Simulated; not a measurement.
# Sn2S2Fe2, PBEsol: a self-consistent calculation at fixed positions

Program: an electronic-structure code (development build), plane waves with its own PAW datasets. The cell is a known structure type with other elements put in, at an estimated volume. It was generated, and needn't be a real material.

## Input

Lengths are in Å, energies in eV and positions fractional. Keys for the starting density, mixing and convergence are left out.

```yaml
crystal:
  lattice:
    - [3.63176652, 0.0, 0.0]
    - [0.0, 3.63176652, 0.0]
    - [0.0, 0.0, 8.25587393]
  atoms:
    - { symbol: Sn, position: [0.0, 0.0, 0.0] }
    - { symbol: Sn, position: [0.5, 0.5, 0.0] }
    - { symbol: S, position: [0.0, 0.5, 0.622] }
    - { symbol: S, position: [0.5, 0.0, 0.378] }
    - { symbol: Fe, position: [0.0, 0.5, 0.271], spin: 4, spin_axis: [0.83476, -0.52618, -0.16219] }
    - { symbol: Fe, position: [0.5, 0.0, 0.729], spin: 4, spin_axis: [-0.33663, -0.33117, 0.88148] }
kpoints:
  mp_grid: { grid: [5, 5, 2], shift: [0.5, 0.5, 0.5] }
magnetization:
  noncollinear: true
  spin_orbit: false
scf:
  occupations: { method: fermi_dirac }
hamiltonian:
  pseudopotentials: { kind: paw }
  xc: pbesol
basis:
  ecutwfc: 420
```

## Result

- Free energy: -22563.2726 eV per cell, -3760.5454 eV per atom (its zero depends on the PAW datasets)
- Energy extrapolated to zero smearing: -22563.1881 eV per cell
- Valence electrons: 72
- k-points at the start of the run: 6
- Spin: spinor wavefunctions
- Total spin moment of the cell: about (2.3, -4.0, 3.4) μB

Electrons near each atom are the smooth valence density's integral over a sphere (radii in Å: Sn 1.40, S 1.32, Fe 1.40). The spheres may overlap, only waves up to 11 Å⁻¹ are summed, and the values aren't ionic charges. The spin moments are the program's own, under a smooth weight round each atom that overlaps its neighbours', so an atom can show some of a neighbour's spin and they needn't add up to the total.

| Atom | Electrons | Spin moment (x, y, z), μB |
|---|---|---|
| Sn 1 | 12.77 | 0.00, 0.00, 0.00 |
| Sn 2 | 12.77 | 0.00, 0.00, 0.00 |
| S 3 | 5.10 | 0.00, -0.10, 0.14 |
| S 4 | 5.10 | 0.12, -0.12, 0.04 |
| Fe 5 | 15.08 | 2.12, -1.94, 0.49 |
| Fe 6 | 15.08 | -0.08, -1.57, 2.46 |

Long-wave Fourier components of the smooth valence density, as its integral over the cell times exp(-iG·r), in electrons:

| h k l | d, Å | Re | Im |
|---|---|---|---|
| 0 0 1 | 8.256 | 13.8 | 0.00 |
| 0 0 2 | 4.128 | -4.62 | 0.00 |
| 0 1 1 | 3.324 | 0.00 | 19.5 |
| 0 1 -1 | 3.324 | 0.00 | -19.5 |
| 1 0 1 | 3.324 | 0.00 | -19.5 |
| 1 0 -1 | 3.324 | 0.00 | 19.5 |
| 0 0 3 | 2.752 | 26.2 | 0.00 |
| 0 1 2 | 2.727 | 0.00 | -1.18 |
| 0 1 -2 | 2.727 | 0.00 | 1.18 |
| 1 0 2 | 2.727 | 0.00 | 1.18 |
| 1 0 -2 | 2.727 | 0.00 | -1.18 |
| 1 1 0 | 2.568 | -10.2 | 0.00 |
| 1 -1 0 | 2.568 | -10.2 | 0.00 |
| 1 1 1 | 2.452 | 18.3 | 0.00 |

This state isn't known to be the ground state.
